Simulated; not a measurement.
# GdTl, a composed functional: a self-consistent calculation at fixed positions

Program: an electronic-structure code (development build), plane waves with its own PAW datasets. The cell is a known structure type with other elements put in, then strained and with its atoms displaced. It was generated, and needn't be a real material.

## Input

Lengths are in Å, energies in eV and positions fractional. Keys for the starting density, mixing and convergence are left out.

```yaml
crystal:
  lattice:
    - [0.000681, 3.14346, 3.140297]
    - [3.131369, 0.008324, 3.132655]
    - [3.137636, 3.142084, 0.002057]
  atoms:
    - { symbol: Gd, position: [0.969186, 0.002007, 0.017601], spin: 7.0 }
    - { symbol: Tl, position: [0.525899, 0.510606, 0.485] }
kpoints:
  mp_grid: { grid: [3, 3, 3], shift: [0, 0, 0] }
magnetization:
  spin_polarized: true
scf:
  occupations: { method: fermi_dirac }
hamiltonian:
  pseudopotentials: { kind: paw }
  xc:
    exchange: pbe
    correlation: pbe
    exx: { coeff: 0.322, omega: 0.191 }
basis:
  ecutwfc: 420
```

## Result

The hybrid ran on the mesh above. Its free energy and density were then corrected to a 5×5×5 mesh, by adding the change that a PBE run showed between the two meshes.

- Free energy: -20784.7694 eV per cell, -10392.3847 eV per atom (its zero depends on the PAW datasets)
- Valence electrons: 31
- k-points at the start of the run: 14
- Spin: collinear
- Total spin moment of the cell: about 7.9 μB

Electrons near each atom are the smooth valence density's integral over a sphere (radii in Å: Gd 1.40, Tl 1.40). The spheres may overlap, only waves up to 11 Å⁻¹ are summed, and the values aren't ionic charges. The spin moments are the program's own, from other spheres that don't overlap.

| Atom | Electrons | Spin moment, μB |
|---|---|---|
| Gd 1 | 15.62 | 7.36 |
| Tl 2 | 11.47 | 0.16 |

Long-wave Fourier components of the smooth valence density, as its integral over the cell times exp(-iG·r), in electrons:

| h k l | d, Å | Re | Im |
|---|---|---|---|
| 1 1 1 | 3.626 | 3.68 | 1.97 |
| 1 0 0 | 3.624 | 3.50 | 3.65 |
| 0 0 1 | 3.622 | 3.60 | -2.10 |
| 0 1 0 | 3.613 | 3.65 | 0.40 |
| 1 0 1 | 3.139 | 17.8 | 0.38 |
| 1 1 0 | 3.135 | 17.5 | 0.24 |
| 0 1 1 | 3.134 | 17.8 | -1.10 |
| 2 1 1 | 2.222 | 11.7 | 0.65 |
| 1 1 2 | 2.220 | 12.1 | -0.49 |
| 1 0 -1 | 2.219 | 11.6 | 1.12 |
| 1 -1 0 | 2.215 | 11.9 | 1.11 |
| 0 1 -1 | 2.215 | 12.0 | 0.02 |
| 1 2 1 | 2.215 | 12.0 | -0.47 |
| 2 1 2 | 1.895 | 2.63 | 1.61 |

This state isn't known to be the ground state.
